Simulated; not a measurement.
# Ru4Li2, PBE: a self-consistent calculation at fixed positions

Program: an electronic-structure code (development build), plane waves with its own PAW datasets. The cell is a known structure type with other elements put in, then strained and with its atoms displaced. It was generated, and needn't be a real material.

## Input

Lengths are in Å, energies in eV and positions fractional. Keys for the starting density, mixing and convergence are left out.

```yaml
crystal:
  lattice:
    - [0.105824, 3.340706, 3.392897]
    - [3.43464, 0.069611, 3.42911]
    - [3.412708, 3.354987, 0.091543]
  atoms:
    - { symbol: Ru, position: [0.636256, 0.644132, 0.601074] }
    - { symbol: Ru, position: [0.134735, 0.627055, 0.644697] }
    - { symbol: Ru, position: [0.617335, 0.587386, 0.123962] }
    - { symbol: Ru, position: [0.617502, 0.147193, 0.622877] }
    - { symbol: Li, position: [0.991499, 0.978628, 0.017146] }
    - { symbol: Li, position: [0.262578, 0.258865, 0.226061] }
kpoints:
  mp_grid: { grid: [5, 5, 5], shift: [0.0, 0.0, 0.5] }
magnetization:
  spin_polarized: false
scf:
  occupations: { method: fermi_dirac, width: 0.0394 }
  lower_state_search: "off"
hamiltonian:
  pseudopotentials: { kind: paw }
  xc: pbe
basis:
  ecutwfc: 420
```

## Result

- Free energy: -23918.6013 eV per cell, -3986.4335 eV per atom (its zero depends on the PAW datasets)
- Energy extrapolated to zero smearing: -23918.5847 eV per cell
- Valence electrons: 70
- k-points at the start of the run: 63
- Spin: not polarised

Electrons near each atom are the smooth valence density's integral over a sphere (radii in Å: Ru 1.40, Li 1.40). The spheres may overlap, only waves up to 11 Å⁻¹ are summed, and the values aren't ionic charges.

| Atom | Electrons |
|---|---|
| Ru 1 | 15.90 |
| Ru 2 | 16.08 |
| Ru 3 | 16.08 |
| Ru 4 | 16.08 |
| Li 5 | 3.25 |
| Li 6 | 3.27 |

Long-wave Fourier components of the smooth valence density, as its integral over the cell times exp(-iG·r), in electrons:

| h k l | d, Å | Re | Im |
|---|---|---|---|
| 1 1 1 | 3.970 | -13.5 | -14.2 |
| 0 1 0 | 3.861 | -16.1 | 12.3 |
| 0 0 1 | 3.829 | -13.9 | 13.5 |
| 1 0 0 | 3.807 | -14.9 | 13.5 |
| 0 1 1 | 3.368 | -2.35 | -0.45 |
| 1 1 0 | 3.363 | 2.73 | 1.18 |
| 1 0 1 | 3.312 | 2.84 | -0.41 |
| 1 2 1 | 2.426 | 2.37 | 5.46 |
| 1 1 2 | 2.391 | 3.18 | -5.59 |
| 2 1 1 | 2.379 | 3.12 | 5.11 |
| 0 1 -1 | 2.341 | 3.11 | -1.56 |
| 1 0 -1 | 2.336 | 3.04 | -2.18 |
| 1 -1 0 | 2.333 | 3.26 | -2.19 |
| 1 2 2 | 2.066 | 12.5 | -6.82 |

This state isn't known to be the ground state.
